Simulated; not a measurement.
# Sb6Zn8W2, PBE: a self-consistent calculation at fixed positions

Program: an electronic-structure code (development build), plane waves with its own PAW datasets. The cell is a known structure type with other elements put in, then strained and with its atoms displaced. It was generated, and needn't be a real material.

## Input

Lengths are in Å, energies in eV and positions fractional. Keys for the starting density, mixing and convergence are left out.

```yaml
crystal:
  lattice:
    - [4.536555, -0.019426, -0.106432]
    - [2.251449, 3.914191, -0.05236]
    - [-0.561833, 0.00522, 23.265804]
  atoms:
    - { symbol: Sb, position: [0.685267, 0.652256, 0.748319] }
    - { symbol: Sb, position: [0.345732, 0.323609, 0.262259] }
    - { symbol: Sb, position: [0.613464, 0.705716, 0.093271] }
    - { symbol: Sb, position: [0.336404, 0.267866, 0.599389] }
    - { symbol: Sb, position: [0.661026, 0.739745, 0.427926] }
    - { symbol: Sb, position: [0.320323, 0.316738, 0.913234] }
    - { symbol: Zn, position: [0.651581, 0.676497, 0.626347] }
    - { symbol: Zn, position: [0.400339, 0.319477, 0.107864] }
    - { symbol: Zn, position: [0.659227, 0.718053, 0.884064] }
    - { symbol: Zn, position: [0.318327, 0.35177, 0.385807] }
    - { symbol: Zn, position: [0.655459, 0.665192, 0.201732] }
    - { symbol: Zn, position: [0.366537, 0.299852, 0.692524] }
    - { symbol: Zn, position: [0.645848, 0.676795, 0.303789] }
    - { symbol: Zn, position: [0.270142, 0.328613, 0.795699] }
    - { symbol: W, position: [0.998393, 0.030226, 0.997459] }
    - { symbol: W, position: [0.00574, 0.98301, 0.494043] }
kpoints:
  mp_grid: { grid: [5, 5, 1], shift: [0.5, 0.0, 0.0] }
magnetization:
  spin_polarized: false
scf:
  occupations: { method: fermi_dirac }
  lower_state_search: "off"
hamiltonian:
  pseudopotentials: { kind: paw }
  xc: pbe
basis:
  ecutwfc: 420
```

## Result

- Free energy: -86214.4548 eV per cell, -5388.4034 eV per atom (its zero depends on the PAW datasets)
- Energy extrapolated to zero smearing: -86214.1998 eV per cell
- Valence electrons: 214
- k-points at the start of the run: 13
- Spin: not polarised

Electrons near each atom are the smooth valence density's integral over a sphere (radii in Å: Sb 1.40, Zn 1.40, W 1.40). The spheres may overlap, only waves up to 11 Å⁻¹ are summed, and the values aren't ionic charges.

| Atom | Electrons |
|---|---|
| Sb 1 | 13.15 |
| Sb 2 | 13.09 |
| Sb 3 | 13.24 |
| Sb 4 | 13.37 |
| Sb 5 | 13.13 |
| Sb 6 | 13.13 |
| Zn 7 | 11.25 |
| Zn 8 | 11.27 |
| Zn 9 | 11.16 |
| Zn 10 | 11.08 |
| Zn 11 | 11.21 |
| Zn 12 | 11.59 |
| Zn 13 | 11.23 |
| Zn 14 | 11.25 |
| W 15 | 11.81 |
| W 16 | 11.92 |

Long-wave Fourier components of the smooth valence density, as its integral over the cell times exp(-iG·r), in electrons:

| h k l | d, Å | Re | Im |
|---|---|---|---|
| 0 0 1 | 23.246 | -2.01 | 2.50 |
| 0 0 2 | 11.623 | -8.22 | -0.13 |
| 0 0 3 | 7.749 | 6.27 | -3.53 |
| 0 0 4 | 5.812 | -11.0 | 6.83 |
| 0 0 5 | 4.649 | -10.3 | -12.6 |
| 1 0 0 | 3.939 | -56.8 | -1.55 |
| 0 1 0 | 3.924 | -34.2 | -0.16 |
| 1 0 -1 | 3.911 | -11.2 | -6.21 |
| 1 1 0 | 3.910 | -59.6 | -2.79 |
| 1 1 -1 | 3.882 | 10.2 | 7.58 |
| 0 0 6 | 3.874 | -39.8 | 20.4 |
| 0 1 1 | 3.869 | 11.2 | -1.51 |
| 0 1 -1 | 3.869 | -14.9 | -3.20 |
| 1 0 1 | 3.858 | 8.50 | 6.65 |

This state isn't known to be the ground state.
